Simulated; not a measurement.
# Ni2TbP2, PBE: a self-consistent calculation at fixed positions

Program: an electronic-structure code (development build), plane waves with its own PAW datasets. The cell matches entry 1539029 of the Crystallography Open Database, at 0.977 times its volume per atom.

## Input

Lengths are in Å, energies in eV and positions fractional. Keys for the starting density, mixing and convergence are left out.

```yaml
crystal:
  lattice:
    - [0.0, 3.839468, 0.0]
    - [3.839468, 0.0, 0.0]
    - [1.919734, 1.919734, -4.644414]
  atoms:
    - { symbol: Ni, position: [0.75, 0.25, 0.5] }
    - { symbol: Ni, position: [0.25, 0.75, 0.5] }
    - { symbol: Tb, position: [0.0, 0.0, 0.0] }
    - { symbol: P, position: [0.376, 0.376, 0.248] }
    - { symbol: P, position: [0.624, 0.624, 0.752] }
kpoints:
  mp_grid: { grid: [5, 5, 4], shift: [0.5, 0.5, 0.0] }
magnetization:
  spin_polarized: false
scf:
  occupations: { method: fermi_dirac }
  lower_state_search: "off"
hamiltonian:
  pseudopotentials: { kind: paw }
  xc: pbe
basis:
  ecutwfc: 420
```

## Result

- Free energy: -23134.6363 eV per cell, -4626.9273 eV per atom (its zero depends on the PAW datasets)
- Energy extrapolated to zero smearing: -23134.2351 eV per cell
- Valence electrons: 65
- k-points at the start of the run: 33
- Spin: not polarised

Electrons near each atom are the smooth valence density's integral over a sphere (radii in Å: Ni 1.38, Tb 1.40, P 1.39). The spheres may overlap, only waves up to 11 Å⁻¹ are summed, and the values aren't ionic charges.

| Atom | Electrons |
|---|---|
| Ni 1 | 18.31 |
| Ni 2 | 18.31 |
| Tb 3 | 17.07 |
| P 4 | 5.12 |
| P 5 | 5.12 |

Long-wave Fourier components of the smooth valence density, as its integral over the cell times exp(-iG·r), in electrons:

| h k l | d, Å | Re | Im |
|---|---|---|---|
| 0 0 1 | 4.644 | -16.6 | 0.00 |
| 0 1 0 | 3.548 | 9.69 | 0.00 |
| 0 1 1 | 3.548 | 9.69 | 0.00 |
| 1 0 0 | 3.548 | 9.69 | 0.00 |
| 1 0 1 | 3.548 | 9.69 | 0.00 |
| 1 1 1 | 2.715 | -12.5 | 0.00 |
| 1 -1 0 | 2.715 | -12.5 | 0.00 |
| 0 1 2 | 2.410 | 10.9 | 0.00 |
| 0 1 -1 | 2.410 | 10.9 | 0.00 |
| 1 0 2 | 2.410 | 10.9 | 0.00 |
| 1 0 -1 | 2.410 | 10.9 | 0.00 |
| 1 1 0 | 2.344 | 32.9 | 0.00 |
| 1 1 2 | 2.344 | 32.9 | 0.00 |
| 1 -1 1 | 2.344 | 32.9 | 0.00 |

This state isn't known to be the ground state.
